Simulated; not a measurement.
# OIr2, a composed functional: a self-consistent calculation at fixed positions

Program: an electronic-structure code (development build), plane waves with its own PAW datasets. The cell is a known structure type with other elements put in, at an estimated volume. It was generated, and needn't be a real material.

## Input

Lengths are in Å, energies in eV and positions fractional. Keys for the starting density, mixing and convergence are left out.

```yaml
crystal:
  lattice:
    - [2.678486, 0.0, 0.0]
    - [-1.339243, 2.31964, 0.0]
    - [0.0, 0.0, 5.124836]
  atoms:
    - { symbol: O, position: [0.0, 0.0, 0.0] }
    - { symbol: Ir, position: [0.6667, 0.3333, 0.306] }
    - { symbol: Ir, position: [0.3333, 0.6667, 0.694] }
kpoints:
  mp_grid: { grid: [8, 8, 4], shift: [0.0, 0.0, 0.0] }
magnetization:
  spin_polarized: false
scf:
  occupations: { method: fermi_dirac }
  lower_state_search: "off"
hamiltonian:
  pseudopotentials: { kind: paw }
  xc: { exchange: { rpw86: 0.81, b88: 0.19 }, correlation: lda }
basis:
  ecutwfc: 420
```

## Result

- Free energy: -24764.4264 eV per cell, -8254.8088 eV per atom (its zero depends on the PAW datasets)
- Energy extrapolated to zero smearing: -24764.3803 eV per cell
- Valence electrons: 40
- k-points at the start of the run: 78
- Spin: not polarised

Electrons near each atom are the smooth valence density's integral over a sphere (radii in Å: O 0.95, Ir 1.40). The spheres may overlap, only waves up to 11 Å⁻¹ are summed, and the values aren't ionic charges.

| Atom | Electrons |
|---|---|
| O 1 | 5.81 |
| Ir 2 | 16.53 |
| Ir 3 | 16.53 |

Long-wave Fourier components of the smooth valence density, as its integral over the cell times exp(-iG·r), in electrons:

| h k l | d, Å | Re | Im |
|---|---|---|---|
| 0 0 1 | 5.125 | -4.32 | 0.00 |
| 0 0 2 | 2.562 | -8.69 | 0.00 |
| 0 1 0 | 2.320 | -3.70 | 0.00 |
| 1 0 0 | 2.320 | -3.70 | 0.00 |
| 1 -1 0 | 2.320 | -3.70 | 0.00 |
| 0 1 1 | 2.113 | -4.74 | 0.00 |
| 0 1 -1 | 2.113 | 15.7 | 0.00 |
| 1 0 1 | 2.113 | 15.7 | 0.00 |
| 1 0 -1 | 2.113 | -4.74 | 0.00 |
| 1 -1 1 | 2.113 | -4.73 | 0.00 |
| 1 -1 -1 | 2.113 | 15.7 | 0.00 |
| 0 1 2 | 1.720 | 10.4 | 0.00 |
| 0 1 -2 | 1.720 | 0.97 | 0.00 |
| 1 0 2 | 1.720 | 0.97 | 0.00 |

This state isn't known to be the ground state.
